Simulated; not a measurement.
# AlSe3SnP2, PBE: a self-consistent calculation at fixed positions

Program: an electronic-structure code (development build), plane waves with its own PAW datasets. The system is an isolated atom, molecule or cluster in a periodic box.

## Input

Lengths are in Å, energies in eV and positions fractional. Keys for the starting density, mixing and convergence are left out.

```yaml
crystal:
  lattice:
    - [13.629062, 0.0, 0.0]
    - [0.0, 13.356624, 0.0]
    - [0.0, 0.0, 12.497696]
  atoms:
    - { symbol: Al, position: [0.370027086, 0.446225735, 0.326027803], spin: 0.1429 }
    - { symbol: Se, position: [0.433840946, 0.609921086, 0.41843899], spin: 0.1429 }
    - { symbol: Sn, position: [0.567554742, 0.552695402, 0.540450754], spin: 0.1429 }
    - { symbol: Se, position: [0.700793791, 0.464364033, 0.44514747], spin: 0.1429 }
    - { symbol: Se, position: [0.50832771, 0.431765307, 0.673972197], spin: 0.1429 }
    - { symbol: P, position: [0.299206209, 0.677994336, 0.515944554], spin: 0.1429 }
    - { symbol: P, position: [0.634049692, 0.322005664, 0.351155809], spin: 0.1429 }
kpoints:
  mp_grid: { grid: [1, 1, 1], shift: [0.0, 0.0, 0.0] }
magnetization:
  spin_polarized: true
scf:
  occupations: { method: fermi_dirac }
hamiltonian:
  pseudopotentials: { kind: paw }
  xc: pbe
basis:
  ecutwfc: 420
```

## Result

- Free energy: -24473.6965 eV per cell, -3496.2424 eV per atom (its zero depends on the PAW datasets)
- Energy extrapolated to zero smearing: -24473.6397 eV per cell
- Valence electrons: 75
- k-points at the start of the run: 1
- Spin: collinear
- Total spin moment of the cell: about 2.8 μB

Electrons near each atom are the smooth valence density's integral over a sphere (radii in Å: Al 1.40, Se 1.40, Sn 1.40, P 1.39). The spheres may overlap, only waves up to 11 Å⁻¹ are summed, and the values aren't ionic charges. The spin moments are the program's own, from other spheres that don't overlap.

| Atom | Electrons | Spin moment, μB |
|---|---|---|
| Al 1 | 1.57 | 0.01 |
| Se 2 | 15.07 | 0.02 |
| Sn 3 | 12.36 | -0.02 |
| Se 4 | 14.95 | 0.04 |
| Se 5 | 14.85 | -0.15 |
| P 6 | 3.94 | 0.73 |
| P 7 | 3.93 | 0.68 |

Long-wave Fourier components of the smooth valence density, as its integral over the cell times exp(-iG·r), in electrons:

| h k l | d, Å | Re | Im |
|---|---|---|---|
| 1 0 0 | 13.629 | -53.5 | 12.2 |
| 0 1 0 | 13.357 | -61.0 | 3.36 |
| 0 0 1 | 12.498 | -57.0 | -1.10 |
| 1 1 0 | 9.539 | 56.1 | -16.6 |
| 1 -1 0 | 9.539 | 31.8 | -10.0 |
| 1 0 1 | 9.211 | 40.3 | -15.4 |
| 1 0 -1 | 9.211 | 37.3 | -6.23 |
| 0 1 1 | 9.126 | 50.5 | -9.05 |
| 0 1 -1 | 9.126 | 42.5 | -6.12 |
| 1 1 1 | 7.583 | -48.4 | 20.7 |
| 1 1 -1 | 7.583 | -35.3 | 17.6 |
| 1 -1 1 | 7.583 | -16.7 | 16.3 |
| 1 -1 -1 | 7.583 | -27.3 | -4.92 |
| 2 0 0 | 6.814 | 16.8 | -8.08 |

This state isn't known to be the ground state.
